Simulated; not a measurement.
# RbF3V, PBE: a self-consistent calculation at fixed positions

Program: an electronic-structure code (development build), plane waves with its own PAW datasets. The cell is disordered. It was generated, and needn't be a real material.

## Input

Lengths are in Å, energies in eV and positions fractional. Keys for the starting density, mixing and convergence are left out.

```yaml
crystal:
  lattice:
    - [3.693955, -0.304807, -0.413785]
    - [0.080156, 4.484106, -0.459211]
    - [-0.044469, 0.62825, 4.357631]
  atoms:
    - { symbol: Rb, position: [0.45644, 0.471186, 0.625446] }
    - { symbol: F, position: [0.529372, 0.967729, 0.895036] }
    - { symbol: F, position: [0.672986, 0.987783, 0.446196] }
    - { symbol: F, position: [0.037937, 0.278248, 0.154085] }
    - { symbol: V, position: [0.045365, 0.812037, 0.070205] }
kpoints:
  mp_grid: { grid: [5, 4, 4], shift: [0.5, 0.5, 0.0] }
magnetization:
  spin_polarized: false
scf:
  occupations: { method: fermi_dirac }
  lower_state_search: "off"
hamiltonian:
  pseudopotentials: { kind: paw }
  xc: pbe
basis:
  ecutwfc: 420
```

## Result

- Free energy: -8603.6205 eV per cell, -1720.7241 eV per atom (its zero depends on the PAW datasets)
- Energy extrapolated to zero smearing: -8603.4577 eV per cell
- Valence electrons: 43
- k-points at the start of the run: 40
- Spin: not polarised

Electrons near each atom are the smooth valence density's integral over a sphere (radii in Å: Rb 1.40, F 0.96, V 1.40). The spheres may overlap, only waves up to 11 Å⁻¹ are summed, and the values aren't ionic charges.

| Atom | Electrons |
|---|---|
| Rb 1 | 7.59 |
| F 2 | 6.71 |
| F 3 | 6.67 |
| F 4 | 6.67 |
| V 5 | 11.72 |

Long-wave Fourier components of the smooth valence density, as its integral over the cell times exp(-iG·r), in electrons:

| h k l | d, Å | Re | Im |
|---|---|---|---|
| 0 1 0 | 4.499 | 9.38 | 3.81 |
| 0 0 1 | 4.362 | 7.42 | -3.50 |
| 1 0 0 | 3.693 | 1.03 | 0.99 |
| 0 1 1 | 3.187 | 3.26 | 2.83 |
| 0 1 -1 | 3.079 | 5.60 | 7.03 |
| 1 0 -1 | 3.018 | 11.5 | 7.27 |
| 1 -1 0 | 2.923 | -1.94 | 4.73 |
| 1 1 0 | 2.790 | -1.91 | 7.41 |
| 1 0 1 | 2.654 | 9.74 | -17.4 |
| 1 -1 -1 | 2.582 | -4.37 | -6.63 |
| 1 1 -1 | 2.437 | 0.35 | -1.88 |
| 1 -1 1 | 2.299 | -1.69 | -6.86 |
| 1 1 1 | 2.273 | -0.84 | -2.68 |
| 0 2 0 | 2.250 | 1.97 | 9.59 |

This state isn't known to be the ground state.
